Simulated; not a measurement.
# O4Na2Mn2, r2SCAN +U: a self-consistent calculation at fixed positions

Program: an electronic-structure code (development build), plane waves with its own PAW datasets. The cell is strained, with displaced atoms. It was generated, and needn't be a real material.

## Input

Lengths are in Å, energies in eV and positions fractional. Keys for the starting density, mixing and convergence are left out.

```yaml
crystal:
  lattice:
    - [4.696402, -0.095104, -0.090405]
    - [-0.056863, 2.825442, 0.077365]
    - [-0.119593, 0.171168, 6.178147]
  atoms:
    - { symbol: O, position: [0.257133, 0.749461, 0.859492] }
    - { symbol: O, position: [0.744943, 0.245941, 0.13316] }
    - { symbol: Na, position: [0.236456, 0.234234, 0.122254] }
    - { symbol: Na, position: [0.761794, 0.755201, 0.880058] }
    - { symbol: Mn, position: [0.251548, 0.246507, 0.609942], spin: 4.5 }
    - { symbol: Mn, position: [0.757774, 0.73827, 0.376909], spin: -4.5 }
    - { symbol: O, position: [0.255197, 0.731976, 0.386539] }
    - { symbol: O, position: [0.742414, 0.264945, 0.622171] }
kpoints:
  mp_grid: { grid: [4, 6, 3], shift: [0.0, 0.5, 0.0] }
magnetization:
  spin_polarized: true
scf:
  occupations: { method: fermi_dirac, width: 0.0109 }
hamiltonian:
  pseudopotentials: { kind: paw }
  xc: r2scan
  hubbard:
    projectors: all-electron-ortho-atomic
    sites: [{ species: Mn, l: d, u_eff: 5.19 }]
basis:
  ecutwfc: 500
```

## Result

- Free energy: -13059.8526 eV per cell, -1632.4816 eV per atom (its zero depends on the PAW datasets)
- Energy extrapolated to zero smearing: -13059.8526 eV per cell
- Valence electrons: 72
- k-points at the start of the run: 36
- Spin: collinear
- Total spin moment of the cell: about 0.0 μB

Electrons near each atom are the smooth valence density's integral over a sphere (radii in Å: O 0.95, Na 1.40, Mn 1.40). The spheres may overlap, only waves up to 11 Å⁻¹ are summed, and the values aren't ionic charges. The spin moments are the program's own, from other spheres that don't overlap.

| Atom | Electrons | Spin moment, μB |
|---|---|---|
| O 1 | 5.67 | -0.23 |
| O 2 | 5.68 | 0.23 |
| Na 3 | 8.88 | 0.00 |
| Na 4 | 8.97 | 0.01 |
| Mn 5 | 14.57 | 3.58 |
| Mn 6 | 14.41 | -3.71 |
| O 7 | 5.78 | -0.12 |
| O 8 | 5.72 | 0.19 |

Long-wave Fourier components of the smooth valence density, as the integral over the cell of the density times exp(-iG·r), in electrons:

| h k l | d, Å | Re | Im |
|---|---|---|---|
| 0 0 1 | 6.168 | -8.87 | -0.47 |
| 1 0 0 | 4.691 | 0.85 | -0.01 |
| 1 0 -1 | 3.802 | -5.60 | 1.72 |
| 1 0 1 | 3.669 | 6.58 | 0.44 |
| 0 0 2 | 3.084 | 2.31 | 0.08 |
| 0 1 0 | 2.821 | -0.47 | 0.02 |
| 1 0 -2 | 2.622 | 14.9 | -1.93 |
| 0 1 1 | 2.619 | 4.73 | 0.59 |
| 1 0 2 | 2.534 | -14.6 | -0.92 |
| 0 1 -1 | 2.514 | -1.36 | 0.05 |
| 1 -1 0 | 2.460 | 14.6 | -1.54 |
| 1 1 0 | 2.377 | -14.4 | -0.60 |
| 2 0 0 | 2.346 | -43.6 | 0.87 |
| 1 -1 -1 | 2.339 | -3.72 | 1.59 |

This state isn't known to be the ground state.
